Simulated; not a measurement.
# Co6B4Tm2, r2SCAN: a self-consistent calculation at fixed positions

Program: an electronic-structure code (development build), plane waves with its own PAW datasets. The cell is a known structure type with other elements put in, at an estimated volume. It was generated, and needn't be a real material.

## Input

Lengths are in Å, energies in eV and positions fractional. Keys for the starting density, mixing and convergence are left out.

```yaml
crystal:
  lattice:
    - [2.52802605, 4.37867224, 0.0]
    - [7.58408018, -4.37867224, 0.0]
    - [0.0, 0.0, 2.99969182]
  atoms:
    - { symbol: Co, position: [0.25, 0.25, 0.5] }
    - { symbol: Co, position: [0.75, 0.75, 0.5] }
    - { symbol: Co, position: [0.0, 0.5, 0.5] }
    - { symbol: Co, position: [0.5, 0.0, 0.5] }
    - { symbol: Co, position: [0.25, 0.75, 0.5] }
    - { symbol: Co, position: [0.75, 0.25, 0.5] }
    - { symbol: B, position: [0.0, 0.3333, 0.0] }
    - { symbol: B, position: [0.5, 0.8333, 0.0] }
    - { symbol: B, position: [0.49995, 0.16665, 0.0] }
    - { symbol: B, position: [0.99995, 0.66665, 0.0] }
    - { symbol: Tm, position: [0.0, 0.0, 0.0] }
    - { symbol: Tm, position: [0.5, 0.5, 0.0] }
kpoints:
  mp_grid: { grid: [4, 2, 6], shift: [0.0, 0.5, 0.5] }
magnetization:
  spin_polarized: true
scf:
  occupations: { method: fermi_dirac }
hamiltonian:
  pseudopotentials: { kind: paw }
  xc: r2scan
basis:
  ecutwfc: 500
```

## Result

- Free energy: -57265.9163 eV per cell, -4772.1597 eV per atom (its zero depends on the PAW datasets)
- Energy extrapolated to zero smearing: -57265.8084 eV per cell
- Valence electrons: 160
- k-points at the start of the run: 24 (the crystal's symmetry wasn't imposed)
- Spin: collinear
- Total spin moment of the cell: about 0.0 μB

Electrons near each atom are the smooth valence density's integral over a sphere (radii in Å: Co 1.39, B 1.15, Tm 1.40). The spheres may overlap, only waves up to 11 Å⁻¹ are summed, and the values aren't ionic charges. The spin moments are the program's own, from other spheres that don't overlap.

| Atom | Electrons | Spin moment, μB |
|---|---|---|
| Co 1 | 17.28 | -0.71 |
| Co 2 | 17.28 | 0.71 |
| Co 3 | 17.29 | 0.70 |
| Co 4 | 17.29 | -0.70 |
| Co 5 | 17.29 | -0.72 |
| Co 6 | 17.29 | 0.72 |
| B 7 | 2.97 | -0.01 |
| B 8 | 2.97 | 0.01 |
| B 9 | 2.97 | 0.01 |
| B 10 | 2.97 | -0.01 |
| Tm 11 | 20.81 | -1.77 |
| Tm 12 | 20.81 | 1.77 |

Long-wave Fourier components of the smooth valence density, as its integral over the cell times exp(-iG·r), in electrons:

| h k l | d, Å | Re | Im |
|---|---|---|---|
| 1 -1 0 | 4.379 | 3.98 | 0.00 |
| 0 2 0 | 4.379 | 3.98 | 0.00 |
| 1 1 0 | 4.379 | 3.98 | 0.00 |
| 0 0 1 | 3.000 | -39.0 | 0.00 |
| 1 -3 0 | 2.528 | 8.84 | 0.01 |
| 2 0 0 | 2.528 | 8.83 | 0.01 |
| 1 3 0 | 2.528 | 8.85 | 0.01 |
| 1 -1 1 | 2.475 | 48.2 | 0.00 |
| 1 -1 -1 | 2.475 | 48.2 | 0.01 |
| 0 2 1 | 2.475 | 48.1 | 0.00 |
| 0 2 -1 | 2.475 | 48.1 | 0.00 |
| 1 1 1 | 2.475 | 48.1 | 0.01 |
| 1 1 -1 | 2.475 | 48.1 | 0.01 |
| 2 -2 0 | 2.189 | 85.2 | 0.00 |

This state isn't known to be the ground state. An open f shell has many self-consistent states, and a run often ends in a higher one.
